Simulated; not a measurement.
# La2Pd2K2O6, a composed functional: a self-consistent calculation at fixed positions

Program: an electronic-structure code (development build), plane waves with its own PAW datasets. The cell is disordered. It was generated, and needn't be a real material.

## Input

Lengths are in Å, energies in eV and positions fractional. Keys for the starting density, mixing and convergence are left out.

```yaml
crystal:
  lattice:
    - [6.783099, 0.72551, 0.455367]
    - [-0.803676, 5.113594, 0.473373]
    - [-0.120622, 1.136513, 6.121718]
  atoms:
    - { symbol: La, position: [0.432458, 0.919466, 0.011256] }
    - { symbol: La, position: [0.2452, 0.929281, 0.523139] }
    - { symbol: Pd, position: [0.796799, 0.834948, 0.738955] }
    - { symbol: Pd, position: [0.564385, 0.577932, 0.54045] }
    - { symbol: K, position: [0.9546, 0.402097, 0.541412] }
    - { symbol: K, position: [0.818017, 0.30431, 0.07433] }
    - { symbol: O, position: [0.296982, 0.534745, 0.347573] }
    - { symbol: O, position: [0.299413, 0.33926, 0.665317] }
    - { symbol: O, position: [0.409501, 0.466544, 0.872553] }
    - { symbol: O, position: [0.156946, 0.429394, 0.864056] }
    - { symbol: O, position: [0.086918, 0.067263, 0.904811] }
    - { symbol: O, position: [0.571951, 0.205251, 0.455309] }
kpoints:
  mp_grid: { grid: [3, 4, 3], shift: [0.5, 0.5, 0.5] }
magnetization:
  spin_polarized: false
scf:
  occupations: { method: gaussian, width: 0.1281 }
  lower_state_search: "off"
hamiltonian:
  pseudopotentials: { kind: paw }
  xc:
    exchange: { pbe: { weight: 1.0, kappa: 0.498, mu: 0.14 } }
    correlation: { pbe: { weight: 1.0, beta: 0.0614 } }
basis:
  ecutwfc: 420
```

## Result

- Free energy: -32532.9723 eV per cell, -2711.0810 eV per atom (its zero depends on the PAW datasets)
- Energy extrapolated to zero smearing: -32532.9360 eV per cell
- Valence electrons: 112
- k-points at the start of the run: 18
- Spin: not polarised

Electrons near each atom are the smooth valence density's integral over a sphere (radii in Å: La 1.40, Pd 1.40, K 1.40, O 0.95). The spheres may overlap, only waves up to 11 Å⁻¹ are summed, and the values aren't ionic charges.

| Atom | Electrons |
|---|---|
| La 1 | 8.15 |
| La 2 | 8.22 |
| Pd 3 | 17.17 |
| Pd 4 | 17.37 |
| K 5 | 8.04 |
| K 6 | 7.91 |
| O 7 | 5.50 |
| O 8 | 5.51 |
| O 9 | 5.47 |
| O 10 | 5.42 |
| O 11 | 5.43 |
| O 12 | 5.43 |

Long-wave Fourier components of the smooth valence density, as its integral over the cell times exp(-iG·r), in electrons:

| h k l | d, Å | Re | Im |
|---|---|---|---|
| 1 0 0 | 6.809 | -12.6 | 0.22 |
| 0 0 1 | 5.973 | -16.4 | 29.2 |
| 0 1 0 | 4.992 | -12.7 | 2.17 |
| 1 0 1 | 4.681 | 6.76 | 1.68 |
| 0 1 1 | 4.487 | 5.95 | -5.13 |
| 1 0 -1 | 4.321 | 16.7 | -7.75 |
| 1 -1 0 | 4.153 | 17.9 | 10.8 |
| 1 1 0 | 3.909 | 1.38 | -4.17 |
| 1 1 1 | 3.753 | -11.9 | -11.2 |
| 1 -1 -1 | 3.741 | -3.99 | -21.5 |
| 2 0 0 | 3.404 | -4.96 | 5.79 |
| 0 1 -1 | 3.397 | 21.1 | -6.81 |
| 1 -1 1 | 3.154 | -12.7 | 30.6 |
| 2 0 1 | 3.066 | -5.90 | 4.12 |

This state isn't known to be the ground state.
